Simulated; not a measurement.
# Ba4Te4Zn2, HSE06: a self-consistent calculation at fixed positions

Program: an electronic-structure code (development build), plane waves with its own PAW datasets. The cell is a known structure type with other elements put in, at an estimated volume. It was generated, and needn't be a real material.

## Input

Lengths are in Å, energies in eV and positions fractional. Keys for the starting density, mixing and convergence are left out.

```yaml
crystal:
  lattice:
    - [0.0, 0.0, 7.103011]
    - [7.21201, -3.669996, 3.551505]
    - [7.21201, 3.669996, -3.551505]
  atoms:
    - { symbol: Ba, position: [0.29777, 0.06494, 0.66048] }
    - { symbol: Ba, position: [0.70223, 0.93506, 0.33952] }
    - { symbol: Ba, position: [0.20223, 0.66048, 0.06494] }
    - { symbol: Ba, position: [0.79777, 0.33952, 0.93506] }
    - { symbol: Te, position: [0.29336, 0.81765, 0.40437] }
    - { symbol: Te, position: [0.70664, 0.18235, 0.59563] }
    - { symbol: Te, position: [0.20664, 0.40437, 0.81765] }
    - { symbol: Te, position: [0.79336, 0.59563, 0.18235] }
    - { symbol: Zn, position: [0.25, 0.5, 0.5] }
    - { symbol: Zn, position: [0.75, 0.5, 0.5] }
kpoints:
  mp_grid: { grid: [2, 2, 2], shift: [0, 0, 0] }
magnetization:
  spin_polarized: false
scf:
  occupations: { method: fermi_dirac, width: 0.0135 }
hamiltonian:
  pseudopotentials: { kind: paw }
  xc: hse06
basis:
  ecutwfc: 420
```

## Result

The hybrid ran on the mesh above. Its free energy and density were then corrected to a 4×3×3 mesh, by adding the change that a PBE run showed between the two meshes.

- Free energy: -58403.9151 eV per cell, -5840.3915 eV per atom (its zero depends on the PAW datasets)
- Valence electrons: 128
- k-points at the start of the run: 5
- Spin: not polarised

Electrons near each atom are the smooth valence density's integral over a sphere (radii in Å: Ba 1.40, Te 1.40, Zn 1.40). The spheres may overlap, only waves up to 11 Å⁻¹ are summed, and the values aren't ionic charges.

| Atom | Electrons |
|---|---|
| Ba 1 | 7.32 |
| Ba 2 | 7.32 |
| Ba 3 | 7.32 |
| Ba 4 | 7.32 |
| Te 5 | 14.13 |
| Te 6 | 14.13 |
| Te 7 | 14.13 |
| Te 8 | 14.13 |
| Zn 9 | 11.19 |
| Zn 10 | 11.19 |

Long-wave Fourier components of the smooth valence density, as its integral over the cell times exp(-iG·r), in electrons:

| h k l | d, Å | Re | Im |
|---|---|---|---|
| 0 1 1 | 7.212 | 27.5 | 0.00 |
| 0 1 0 | 6.542 | -27.8 | 0.00 |
| 0 0 1 | 6.542 | -27.8 | 0.00 |
| 1 2 0 | 4.166 | 25.0 | 0.00 |
| 1 -1 -1 | 4.166 | 25.0 | 0.00 |
| 1 0 -2 | 4.166 | -25.0 | 0.00 |
| 1 1 1 | 4.166 | -25.0 | 0.00 |
| 0 2 1 | 4.022 | -18.2 | 0.00 |
| 0 1 2 | 4.022 | -18.2 | 0.00 |
| 0 1 -1 | 3.670 | -34.5 | 0.00 |
| 0 2 2 | 3.606 | -39.7 | 0.00 |
| 2 1 -1 | 3.551 | 42.3 | 0.00 |
| 0 2 0 | 3.271 | 13.6 | 0.00 |
| 0 0 2 | 3.271 | 13.6 | 0.00 |

This state isn't known to be the ground state.
